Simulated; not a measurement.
# Al16Cu8Mg8, a composed functional: a self-consistent calculation at fixed positions

Program: an electronic-structure code (development build), plane waves with its own PAW datasets. The cell is a slab in vacuum. It was generated, and needn't be a real material.

## Input

Lengths are in Å, energies in eV and positions fractional. Keys for the starting density, mixing and convergence are left out.

```yaml
crystal:
  lattice:
    - [4.037202, 0.0, 0.0]
    - [1.921486, 8.442483, 0.0]
    - [0.0, 0.0, 28.13533]
  atoms:
    - { symbol: Al, position: [0.440436, 0.135511, 0.028345] }
    - { symbol: Al, position: [0.80495, 0.406405, 0.167336] }
    - { symbol: Al, position: [0.128419, 0.705868, 0.306637] }
    - { symbol: Al, position: [0.464896, 0.996851, 0.443511] }
    - { symbol: Al, position: [0.726052, 0.604599, 0.020821] }
    - { symbol: Al, position: [0.06128, 0.876352, 0.162112] }
    - { symbol: Al, position: [0.418626, 0.188077, 0.295537] }
    - { symbol: Al, position: [0.744486, 0.491645, 0.43246] }
    - { symbol: Al, position: [0.913367, 0.16018, 0.104194] }
    - { symbol: Al, position: [0.270465, 0.474349, 0.240872] }
    - { symbol: Al, position: [0.642149, 0.731945, 0.376607] }
    - { symbol: Al, position: [0.939339, 0.049151, 0.517243] }
    - { symbol: Al, position: [0.662523, 0.675682, 0.121931] }
    - { symbol: Al, position: [0.015879, 0.981925, 0.258288] }
    - { symbol: Al, position: [0.354795, 0.274035, 0.387361] }
    - { symbol: Al, position: [0.69148, 0.560269, 0.522767] }
    - { symbol: Cu, position: [0.85628, 0.302272, 0.027547] }
    - { symbol: Cu, position: [0.150243, 0.620708, 0.164401] }
    - { symbol: Cu, position: [0.534998, 0.881718, 0.299758] }
    - { symbol: Cu, position: [0.837497, 0.185787, 0.43538] }
    - { symbol: Cu, position: [0.485161, 0.990663, 0.108139] }
    - { symbol: Cu, position: [0.864445, 0.259844, 0.247368] }
    - { symbol: Cu, position: [0.159794, 0.572693, 0.386843] }
    - { symbol: Cu, position: [0.568436, 0.868782, 0.526609] }
    - { symbol: Mg, position: [0.302391, 0.419274, 0.081937] }
    - { symbol: Mg, position: [0.62443, 0.731466, 0.220106] }
    - { symbol: Mg, position: [0.951937, 0.999732, 0.363523] }
    - { symbol: Mg, position: [0.320866, 0.294352, 0.492083] }
    - { symbol: Mg, position: [0.07449, 0.844091, 0.054611] }
    - { symbol: Mg, position: [0.38594, 0.167465, 0.187932] }
    - { symbol: Mg, position: [0.777676, 0.446265, 0.328047] }
    - { symbol: Mg, position: [0.071783, 0.719468, 0.466219] }
kpoints:
  mp_grid: { grid: [5, 2, 1], shift: [0.0, 0.5, 0.0] }
magnetization:
  spin_polarized: false
scf:
  occupations: { method: fermi_dirac, width: 0.0457 }
  lower_state_search: "off"
hamiltonian:
  pseudopotentials: { kind: paw }
  xc: { exchange: { pbe: 0.48, rpbe: 0.52 }, correlation: lda }
basis:
  ecutwfc: 420
```

## Result

- Free energy: -77611.3450 eV per cell, -2425.3545 eV per atom (its zero depends on the PAW datasets)
- Energy extrapolated to zero smearing: -77611.3040 eV per cell
- Valence electrons: 280
- k-points at the start of the run: 5
- Spin: not polarised

Electrons near each atom are the smooth valence density's integral over a sphere (radii in Å: Al 1.40, Cu 1.40, Mg 1.40). The spheres may overlap, only waves up to 11 Å⁻¹ are summed, and the values aren't ionic charges.

| Atom | Electrons |
|---|---|
| Al 1 | 2.04 |
| Al 2 | 2.20 |
| Al 3 | 2.27 |
| Al 4 | 2.13 |
| Al 5 | 1.85 |
| Al 6 | 2.32 |
| Al 7 | 2.21 |
| Al 8 | 2.33 |
| Al 9 | 2.21 |
| Al 10 | 2.13 |
| Al 11 | 2.39 |
| Al 12 | 2.02 |
| Al 13 | 2.31 |
| Al 14 | 2.27 |
| Al 15 | 2.22 |
| Al 16 | 1.91 |
| Cu 17 | 18.58 |
| Cu 18 | 19.05 |
| Cu 19 | 18.90 |
| Cu 20 | 18.85 |
| Cu 21 | 18.75 |
| Cu 22 | 18.84 |
| Cu 23 | 19.00 |
| Cu 24 | 18.45 |
| Mg 25 | 8.93 |
| Mg 26 | 9.04 |
| Mg 27 | 8.95 |
| Mg 28 | 8.92 |
| Mg 29 | 8.83 |
| Mg 30 | 8.94 |
| Mg 31 | 8.98 |
| Mg 32 | 8.99 |

Long-wave Fourier components of the smooth valence density, as its integral over the cell times exp(-iG·r), in electrons:

| h k l | d, Å | Re | Im |
|---|---|---|---|
| 0 0 1 | 28.135 | -24.2 | -158 |
| 0 0 2 | 14.068 | 23.7 | -7.76 |
| 0 0 3 | 9.378 | -20.4 | -43.8 |
| 0 1 0 | 8.443 | 10.6 | -3.15 |
| 0 1 1 | 8.086 | -7.85 | -14.7 |
| 0 1 -1 | 8.086 | -6.93 | -14.6 |
| 0 1 2 | 7.239 | 11.4 | -19.9 |
| 0 1 -2 | 7.239 | 0.56 | -0.60 |
| 0 0 4 | 7.034 | 16.3 | -12.9 |
| 0 1 3 | 6.275 | -19.1 | -6.86 |
| 0 1 -3 | 6.275 | 0.79 | -21.4 |
| 0 0 5 | 5.627 | -11.4 | -17.5 |
| 0 1 4 | 5.404 | 21.0 | -47.3 |
| 0 1 -4 | 5.404 | -1.64 | 0.81 |

This state isn't known to be the ground state.
